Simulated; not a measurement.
# B2SC2NH3, HSE06: a self-consistent calculation at fixed positions

Program: an electronic-structure code (development build), plane waves with its own PAW datasets. The system is an isolated atom, molecule or cluster in a periodic box.

## Input

Lengths are in Å, energies in eV and positions fractional. Keys for the starting density, mixing and convergence are left out.

```yaml
crystal:
  lattice:
    - [13.849848, 0.0, 0.0]
    - [0.0, 11.805566, 0.0]
    - [0.0, 0.0, 10.77527]
  atoms:
    - { symbol: B, position: [0.684498932, 0.655813795, 0.631076963], spin: 2.0 }
    - { symbol: S, position: [0.70119054, 0.496199941, 0.63141719] }
    - { symbol: C, position: [0.593258426, 0.466186287, 0.546401367] }
    - { symbol: C, position: [0.52134648, 0.445879514, 0.494334691] }
    - { symbol: "N", position: [0.430316546, 0.414621748, 0.425068728] }
    - { symbol: B, position: [0.347905125, 0.418633846, 0.523666144] }
    - { symbol: H, position: [0.421581077, 0.481018967, 0.36858281] }
    - { symbol: H, position: [0.330927513, 0.344186205, 0.575844727] }
    - { symbol: H, position: [0.29880946, 0.500069456, 0.533309855] }
kpoints:
  mp_grid: { grid: [1, 1, 1], shift: [0, 0, 0] }
magnetization:
  spin_polarized: true
scf:
  occupations: { method: fermi_dirac, width: 0.0411 }
hamiltonian:
  pseudopotentials: { kind: paw }
  xc: hse06
basis:
  ecutwfc: 420
```

## Result

- Free energy: -2140.3948 eV per cell, -237.8216 eV per atom (its zero depends on the PAW datasets)
- Valence electrons: 28
- k-points at the start of the run: 1
- Spin: collinear, with every site's spin moment under 0.01 μB

Electrons near each atom are the smooth valence density's integral over a sphere (radii in Å: B 1.15, S 1.32, C 1.06, N 1.02, H 0.66). The spheres may overlap, only waves up to 11 Å⁻¹ are summed, and the values aren't ionic charges.

| Atom | Electrons |
|---|---|
| B 1 | 2.24 |
| S 2 | 5.56 |
| C 3 | 4.55 |
| C 4 | 4.60 |
| N 5 | 5.30 |
| B 6 | 3.44 |
| H 7 | 1.00 |
| H 8 | 0.91 |
| H 9 | 0.81 |

Long-wave Fourier components of the smooth valence density, as its integral over the cell times exp(-iG·r), in electrons:

| h k l | d, Å | Re | Im |
|---|---|---|---|
| 1 0 0 | 13.850 | -17.8 | 4.23 |
| 0 1 0 | 11.806 | -23.6 | -4.70 |
| 0 0 1 | 10.775 | -22.7 | 5.32 |
| 1 1 0 | 8.985 | 11.0 | 0.96 |
| 1 -1 0 | 8.985 | 19.4 | -8.12 |
| 1 0 1 | 8.505 | 8.70 | -2.53 |
| 1 0 -1 | 8.505 | 21.5 | -1.07 |
| 0 1 1 | 7.959 | 17.3 | 0.65 |
| 0 1 -1 | 7.959 | 21.4 | 8.88 |
| 2 0 0 | 6.925 | 0.41 | -1.20 |
| 1 1 1 | 6.901 | -3.19 | -3.38 |
| 1 1 -1 | 6.901 | -16.5 | -1.92 |
| 1 -1 1 | 6.901 | -12.2 | 7.53 |
| 1 -1 -1 | 6.901 | -20.2 | 4.29 |

This state isn't known to be the ground state.
